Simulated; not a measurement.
# GeZn2Na4, r2SCAN: a self-consistent calculation at fixed positions

Program: an electronic-structure code (development build), plane waves with its own PAW datasets. The cell is a crystal's, with a point defect. It was generated, and needn't be a real material.

## Input

Lengths are in Å, energies in eV and positions fractional. Keys for the starting density, mixing and convergence are left out.

```yaml
crystal:
  lattice:
    - [4.502527, 3.632328, -0.01379]
    - [4.467501, -3.588936, -0.008658]
    - [0.013432, 0.003805, -5.386249]
  atoms:
    - { symbol: Ge, position: [0.75589, 0.235772, 0.780046] }
    - { symbol: Zn, position: [0.556768, 0.520972, 0.0076] }
    - { symbol: Zn, position: [0.524672, 0.489238, 0.488412] }
    - { symbol: Na, position: [0.309582, 0.086479, 0.771121] }
    - { symbol: Na, position: [0.743512, 0.92152, 0.210922] }
    - { symbol: Na, position: [0.012884, 0.316837, 0.269158] }
    - { symbol: Na, position: [0.89955, 0.694796, 0.761538] }
kpoints:
  mp_grid: { grid: [3, 3, 4], shift: [0.0, 0.0, 0.0] }
magnetization:
  spin_polarized: false
scf:
  occupations: { method: tetrahedron }
  lower_state_search: "off"
hamiltonian:
  pseudopotentials: { kind: paw }
  xc: r2scan
basis:
  ecutwfc: 500
```

## Result

- Free energy: -16907.8686 eV per cell, -2415.4098 eV per atom (its zero depends on the PAW datasets)
- Valence electrons: 74
- k-points at the start of the run: 19
- Spin: not polarised

Electrons near each atom are the smooth valence density's integral over a sphere (radii in Å: Ge 1.40, Zn 1.40, Na 1.40). The spheres may overlap, only waves up to 11 Å⁻¹ are summed, and the values aren't ionic charges.

| Atom | Electrons |
|---|---|
| Ge 1 | 13.16 |
| Zn 2 | 11.40 |
| Zn 3 | 11.18 |
| Na 4 | 8.26 |
| Na 5 | 8.28 |
| Na 6 | 8.27 |
| Na 7 | 8.33 |

Long-wave Fourier components of the smooth valence density, as its integral over the cell times exp(-iG·r), in electrons:

| h k l | d, Å | Re | Im |
|---|---|---|---|
| 1 0 0 | 5.652 | -9.04 | 22.5 |
| 0 1 0 | 5.598 | -12.3 | -11.8 |
| 0 0 1 | 5.386 | 4.96 | 11.1 |
| 1 1 0 | 4.485 | 10.9 | -5.53 |
| 1 0 1 | 3.907 | -2.06 | 3.16 |
| 1 0 -1 | 3.891 | 1.37 | 7.33 |
| 0 1 1 | 3.885 | 7.41 | 4.16 |
| 0 1 -1 | 3.877 | -1.76 | -1.20 |
| 1 -1 0 | 3.611 | 11.2 | -3.38 |
| 1 1 1 | 3.455 | -1.45 | 3.17 |
| 1 1 -1 | 3.438 | 0.07 | -6.11 |
| 1 -1 1 | 3.001 | 22.9 | -8.48 |
| 1 -1 -1 | 2.997 | -24.0 | 7.59 |
| 2 0 0 | 2.826 | 1.67 | 1.82 |

This state isn't known to be the ground state.
